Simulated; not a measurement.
# BeHg2, PBE: a self-consistent calculation at fixed positions

Program: an electronic-structure code (development build), plane waves with its own PAW datasets. The cell is a known structure type with other elements put in, at an estimated volume. It was generated, and needn't be a real material.

## Input

Lengths are in Å, energies in eV and positions fractional. Keys for the starting density, mixing and convergence are left out.

```yaml
crystal:
  lattice:
    - [4.416919, 0.0, 0.0]
    - [-2.20846, 3.825168, 0.0]
    - [0.0, 0.0, 3.292693]
  atoms:
    - { symbol: Be, position: [0.0, 0.0, 0.0] }
    - { symbol: Hg, position: [0.3333, 0.6667, 0.5] }
    - { symbol: Hg, position: [0.6666, 0.3333, 0.5] }
kpoints:
  mp_grid: { grid: [5, 5, 6], shift: [0.0, 0.0, 0.5] }
magnetization:
  spin_polarized: false
scf:
  occupations: { method: cold, width: 0.0136 }
  lower_state_search: "off"
hamiltonian:
  pseudopotentials: { kind: paw }
  xc: pbe
basis:
  ecutwfc: 420
```

## Result

- Free energy: -27716.8571 eV per cell, -9238.9524 eV per atom (its zero depends on the PAW datasets)
- Energy extrapolated to zero smearing: -27716.8570 eV per cell
- Valence electrons: 42
- k-points at the start of the run: 27
- Spin: not polarised

Electrons near each atom are the smooth valence density's integral over a sphere (radii in Å: Be 1.31, Hg 1.40). The spheres may overlap, only waves up to 11 Å⁻¹ are summed, and the values aren't ionic charges.

| Atom | Electrons |
|---|---|
| Be 1 | 1.25 |
| Hg 2 | 18.85 |
| Hg 3 | 18.85 |

Long-wave Fourier components of the smooth valence density, as its integral over the cell times exp(-iG·r), in electrons:

| h k l | d, Å | Re | Im |
|---|---|---|---|
| 0 1 0 | 3.825 | -13.9 | 0.00 |
| 1 0 0 | 3.825 | -14.0 | 0.00 |
| 1 -1 0 | 3.825 | -14.0 | 0.00 |
| 0 0 1 | 3.293 | -26.3 | 0.00 |
| 0 1 1 | 2.495 | 10.6 | 0.00 |
| 0 1 -1 | 2.495 | 10.6 | 0.00 |
| 1 0 1 | 2.495 | 10.6 | 0.00 |
| 1 0 -1 | 2.495 | 10.6 | 0.00 |
| 1 -1 1 | 2.495 | 10.6 | 0.00 |
| 1 -1 -1 | 2.495 | 10.6 | 0.00 |
| 1 1 0 | 2.208 | 17.9 | 0.01 |
| 1 -2 0 | 2.208 | 17.9 | 0.01 |
| 2 -1 0 | 2.208 | 17.9 | 0.01 |
| 0 2 0 | 1.913 | -7.22 | 0.00 |

This state isn't known to be the ground state.
